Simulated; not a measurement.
# Tl2Al2F8, PBE: a self-consistent calculation at fixed positions

Program: an electronic-structure code (development build), plane waves with its own PAW datasets. The cell is strained, with displaced atoms. It was generated, and needn't be a real material.

## Input

Lengths are in Å, energies in eV and positions fractional. Keys for the starting density, mixing and convergence are left out.

```yaml
crystal:
  lattice:
    - [-0.02649, 5.133885, 0.026113]
    - [5.043793, -0.02649, -0.031643]
    - [2.548059, 2.521177, -6.385768]
  atoms:
    - { symbol: Tl, position: [0.746715, 0.258353, 0.486466] }
    - { symbol: Tl, position: [0.253357, 0.752202, 0.497992] }
    - { symbol: Al, position: [0.9898, 0.005138, 0.016666] }
    - { symbol: Al, position: [0.498776, 0.498856, 0.009079] }
    - { symbol: F, position: [0.210309, 0.264578, 0.018868] }
    - { symbol: F, position: [0.280887, 0.781836, 0.003911] }
    - { symbol: F, position: [0.784365, 0.720621, 0.000158] }
    - { symbol: F, position: [0.721884, 0.221167, 0.992093] }
    - { symbol: F, position: [0.132592, 0.136905, 0.715242] }
    - { symbol: F, position: [0.368847, 0.348474, 0.269983] }
    - { symbol: F, position: [0.890694, 0.876348, 0.272489] }
    - { symbol: F, position: [0.628091, 0.656433, 0.722198] }
kpoints:
  mp_grid: { grid: [4, 4, 3], shift: [0.5, 0.0, 0.0] }
magnetization:
  spin_polarized: false
scf:
  occupations: { method: fermi_dirac, width: 0.0168 }
  lower_state_search: "off"
hamiltonian:
  pseudopotentials: { kind: paw }
  xc: pbe
basis:
  ecutwfc: 420
```

## Result

- Free energy: -30442.9548 eV per cell, -2536.9129 eV per atom (its zero depends on the PAW datasets)
- Energy extrapolated to zero smearing: -30442.9548 eV per cell
- Valence electrons: 88
- k-points at the start of the run: 24
- Spin: not polarised

Electrons near each atom are the smooth valence density's integral over a sphere (radii in Å: Tl 1.40, Al 1.40, F 0.96). The spheres may overlap, only waves up to 11 Å⁻¹ are summed, and the values aren't ionic charges.

| Atom | Electrons |
|---|---|
| Tl 1 | 11.10 |
| Tl 2 | 11.10 |
| Al 3 | 5.17 |
| Al 4 | 4.92 |
| F 5 | 6.85 |
| F 6 | 6.81 |
| F 7 | 6.82 |
| F 8 | 6.83 |
| F 9 | 6.71 |
| F 10 | 6.80 |
| F 11 | 6.81 |
| F 12 | 6.73 |

Long-wave Fourier components of the smooth valence density, as its integral over the cell times exp(-iG·r), in electrons:

| h k l | d, Å | Re | Im |
|---|---|---|---|
| 0 0 1 | 6.382 | 4.20 | -2.09 |
| 1 0 0 | 4.779 | 0.65 | -0.67 |
| 1 0 1 | 4.746 | -0.39 | -0.57 |
| 0 1 1 | 4.710 | -1.64 | -0.14 |
| 0 1 0 | 4.671 | 1.77 | -0.38 |
| 1 -1 0 | 3.616 | 8.14 | -0.87 |
| 1 1 1 | 3.579 | 7.90 | -1.12 |
| 1 0 -1 | 3.292 | 1.60 | 1.25 |
| 0 1 2 | 3.272 | -0.42 | 0.18 |
| 1 0 2 | 3.260 | -3.64 | 0.18 |
| 0 1 -1 | 3.232 | 2.39 | 0.17 |
| 0 0 2 | 3.191 | 16.6 | -1.19 |
| 1 -1 -1 | 3.168 | 13.2 | 0.44 |
| 1 -1 1 | 3.125 | 8.62 | -0.14 |

This state isn't known to be the ground state.
